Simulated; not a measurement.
# O6Ba2MoCo, a composed functional: a self-consistent calculation at fixed positions

Program: an electronic-structure code (development build), plane waves with its own PAW datasets. The cell is strained, with displaced atoms. It was generated, and needn't be a real material.

## Input

Lengths are in Å, energies in eV and positions fractional. Keys for the starting density, mixing and convergence are left out.

```yaml
crystal:
  lattice:
    - [-0.003116, 4.070127, 4.08551]
    - [4.027579, 0.023106, 4.059288]
    - [4.075558, 4.091884, -0.024873]
  atoms:
    - { symbol: O, position: [0.747545, 0.263528, 0.258826] }
    - { symbol: O, position: [0.281762, 0.734947, 0.237225] }
    - { symbol: O, position: [0.242561, 0.768463, 0.724996] }
    - { symbol: O, position: [0.743753, 0.257957, 0.729859] }
    - { symbol: O, position: [0.280878, 0.25565, 0.738767] }
    - { symbol: O, position: [0.747099, 0.720294, 0.262532] }
    - { symbol: Ba, position: [0.258349, 0.23973, 0.232127] }
    - { symbol: Ba, position: [0.750127, 0.758262, 0.742382] }
    - { symbol: Mo, position: [0.501188, 0.51869, 0.471224] }
    - { symbol: Co, position: [0.021317, 0.004192, 0.991473] }
kpoints:
  mp_grid: { grid: [4, 4, 4], shift: [0.5, 0.0, 0.0] }
magnetization:
  spin_polarized: false
scf:
  occupations: { method: fermi_dirac }
  lower_state_search: "off"
hamiltonian:
  pseudopotentials: { kind: paw }
  xc: { exchange: { rpw86: 0.73, b88: 0.27 }, correlation: pbe }
basis:
  ecutwfc: 420
```

## Result

- Free energy: -25569.1635 eV per cell, -2556.9164 eV per atom (its zero depends on the PAW datasets)
- Energy extrapolated to zero smearing: -25569.0931 eV per cell
- Valence electrons: 87
- k-points at the start of the run: 32
- Spin: not polarised

Electrons near each atom are the smooth valence density's integral over a sphere (radii in Å: O 0.95, Ba 1.40, Mo 1.40, Co 1.39). The spheres may overlap, only waves up to 11 Å⁻¹ are summed, and the values aren't ionic charges.

| Atom | Electrons |
|---|---|
| O 1 | 5.72 |
| O 2 | 5.76 |
| O 3 | 5.66 |
| O 4 | 5.65 |
| O 5 | 5.69 |
| O 6 | 5.74 |
| Ba 7 | 7.41 |
| Ba 8 | 7.40 |
| Mo 9 | 13.71 |
| Co 10 | 16.49 |

Long-wave Fourier components of the smooth valence density, as its integral over the cell times exp(-iG·r), in electrons:

| h k l | d, Å | Re | Im |
|---|---|---|---|
| 0 0 1 | 4.735 | 2.60 | -1.00 |
| 1 0 0 | 4.701 | 1.57 | -1.64 |
| 1 1 1 | 4.697 | -0.03 | -2.11 |
| 0 1 0 | 4.661 | 3.27 | 0.61 |
| 1 1 0 | 4.085 | 23.3 | -4.44 |
| 1 0 1 | 4.069 | 23.1 | -0.40 |
| 0 1 1 | 4.053 | 23.3 | 2.63 |
| 1 0 -1 | 2.895 | 16.7 | -5.04 |
| 1 1 2 | 2.888 | 17.0 | 0.17 |
| 2 1 1 | 2.883 | 17.0 | -1.07 |
| 0 1 -1 | 2.882 | 16.7 | -4.87 |
| 1 2 1 | 2.859 | 17.0 | -0.53 |
| 1 -1 0 | 2.856 | 16.8 | -2.43 |
| 1 1 -1 | 2.471 | 6.87 | -0.46 |

This state isn't known to be the ground state.
